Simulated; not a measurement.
# Si2Hf2Se2, r2SCAN: a self-consistent calculation at fixed positions

Program: an electronic-structure code (development build), plane waves with its own PAW datasets. The cell is a known structure type with other elements put in, at an estimated volume. It was generated, and needn't be a real material.

## Input

Lengths are in Å, energies in eV and positions fractional. Keys for the starting density, mixing and convergence are left out.

```yaml
crystal:
  lattice:
    - [3.626485, 0.0, 0.0]
    - [0.0, 3.626485, 0.0]
    - [0.0, 0.0, 7.976259]
  atoms:
    - { symbol: Si, position: [0.0, 0.0, 0.0] }
    - { symbol: Si, position: [0.5, 0.5, 0.0] }
    - { symbol: Hf, position: [0.0, 0.5, 0.275] }
    - { symbol: Hf, position: [0.5, 0.0, 0.725] }
    - { symbol: Se, position: [0.0, 0.5, 0.617] }
    - { symbol: Se, position: [0.5, 0.0, 0.383] }
kpoints:
  mp_grid: { grid: [5, 5, 3], shift: [0.5, 0.5, 0.0] }
magnetization:
  spin_polarized: false
scf:
  occupations: { method: methfessel_paxton, width: 0.012 }
  lower_state_search: "off"
hamiltonian:
  pseudopotentials: { kind: paw }
  xc: r2scan
basis:
  ecutwfc: 500
```

## Result

- Free energy: -43706.6035 eV per cell, -7284.4339 eV per atom (its zero depends on the PAW datasets)
- Energy extrapolated to zero smearing: -43706.6035 eV per cell
- Valence electrons: 92
- k-points at the start of the run: 12
- Spin: not polarised

Electrons near each atom are the smooth valence density's integral over a sphere (radii in Å: Si 1.40, Hf 1.40, Se 1.40). The spheres may overlap, only waves up to 11 Å⁻¹ are summed, and the values aren't ionic charges.

| Atom | Electrons |
|---|---|
| Si 1 | 3.50 |
| Si 2 | 3.50 |
| Hf 3 | 24.06 |
| Hf 4 | 24.06 |
| Se 5 | 15.43 |
| Se 6 | 15.43 |

Long-wave Fourier components of the smooth valence density, as its integral over the cell times exp(-iG·r), in electrons:

| h k l | d, Å | Re | Im |
|---|---|---|---|
| 0 0 1 | 7.976 | -23.1 | 0.00 |
| 0 0 2 | 3.988 | -32.1 | 0.00 |
| 0 1 1 | 3.301 | 0.00 | 20.9 |
| 0 1 -1 | 3.301 | 0.00 | -20.9 |
| 1 0 1 | 3.301 | 0.00 | -20.9 |
| 1 0 -1 | 3.301 | 0.00 | 20.9 |
| 0 1 2 | 2.683 | 0.00 | 10.3 |
| 0 1 -2 | 2.683 | 0.00 | -10.3 |
| 1 0 2 | 2.683 | 0.00 | -10.3 |
| 1 0 -2 | 2.683 | 0.00 | 10.3 |
| 0 0 3 | 2.659 | 27.5 | 0.00 |
| 1 1 0 | 2.564 | -49.3 | 0.00 |
| 1 -1 0 | 2.564 | -49.3 | 0.00 |
| 1 1 1 | 2.441 | 19.6 | 0.00 |

This state isn't known to be the ground state.
